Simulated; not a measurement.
# Tl2Se4In2, r2SCAN: a self-consistent calculation at fixed positions

Program: an electronic-structure code (development build), plane waves with its own PAW datasets. The cell is a known structure type with other elements put in, at an estimated volume. It was generated, and needn't be a real material.

## Input

Lengths are in Å, energies in eV and positions fractional. Keys for the starting density, mixing and convergence are left out.

```yaml
crystal:
  lattice:
    - [3.993484, 0.0, 0.0]
    - [-1.996742, 3.458462, 0.0]
    - [0.0, 0.0, 15.628042]
  atoms:
    - { symbol: Tl, position: [0.3333, 0.6667, 0.5] }
    - { symbol: Se, position: [0.0, 0.0, 0.333] }
    - { symbol: Se, position: [0.0, 0.0, 0.667] }
    - { symbol: Se, position: [0.3333, 0.6667, 0.167] }
    - { symbol: Se, position: [0.3334, 0.6667, 0.833] }
    - { symbol: Tl, position: [0.0, 0.0, 0.0] }
    - { symbol: In, position: [0.6667, 0.3333, 0.25] }
    - { symbol: In, position: [0.6666, 0.3333, 0.75] }
kpoints:
  mp_grid: { grid: [5, 5, 2], shift: [0.0, 0.0, 0.5] }
magnetization:
  spin_polarized: false
scf:
  occupations: { method: fermi_dirac }
  lower_state_search: "off"
hamiltonian:
  pseudopotentials: { kind: paw }
  xc: r2scan
basis:
  ecutwfc: 500
```

## Result

- Free energy: -56057.4094 eV per cell, -7007.1762 eV per atom (its zero depends on the PAW datasets)
- Energy extrapolated to zero smearing: -56057.4089 eV per cell
- Valence electrons: 116
- k-points at the start of the run: 25
- Spin: not polarised

Electrons near each atom are the smooth valence density's integral over a sphere (radii in Å: Tl 1.40, Se 1.40, In 1.40). The spheres may overlap, only waves up to 11 Å⁻¹ are summed, and the values aren't ionic charges.

| Atom | Electrons |
|---|---|
| Tl 1 | 11.11 |
| Se 2 | 15.12 |
| Se 3 | 15.12 |
| Se 4 | 15.12 |
| Se 5 | 15.12 |
| Tl 6 | 11.11 |
| In 7 | 11.56 |
| In 8 | 11.56 |

Long-wave Fourier components of the smooth valence density, as the integral over the cell of the density times exp(-iG·r), in electrons:

| h k l | d, Å | Re | Im |
|---|---|---|---|
| 0 0 2 | 7.814 | -30.6 | 0.00 |
| 0 0 4 | 3.907 | 10.5 | 0.00 |
| 0 1 0 | 3.458 | 7.50 | 13.0 |
| 1 0 0 | 3.458 | 7.50 | -13.0 |
| 1 -1 0 | 3.458 | 7.49 | 13.0 |
| 0 1 1 | 3.377 | -5.98 | 3.45 |
| 0 1 -1 | 3.377 | -5.98 | 3.45 |
| 1 0 1 | 3.377 | -5.99 | -3.46 |
| 1 0 -1 | 3.377 | -5.99 | -3.44 |
| 1 -1 1 | 3.377 | -5.98 | 3.47 |
| 1 -1 -1 | 3.377 | -5.98 | 3.45 |
| 0 1 2 | 3.163 | 5.84 | 10.1 |
| 0 1 -2 | 3.163 | 5.84 | 10.1 |
| 1 0 2 | 3.163 | 5.85 | -10.1 |

This state isn't known to be the ground state.
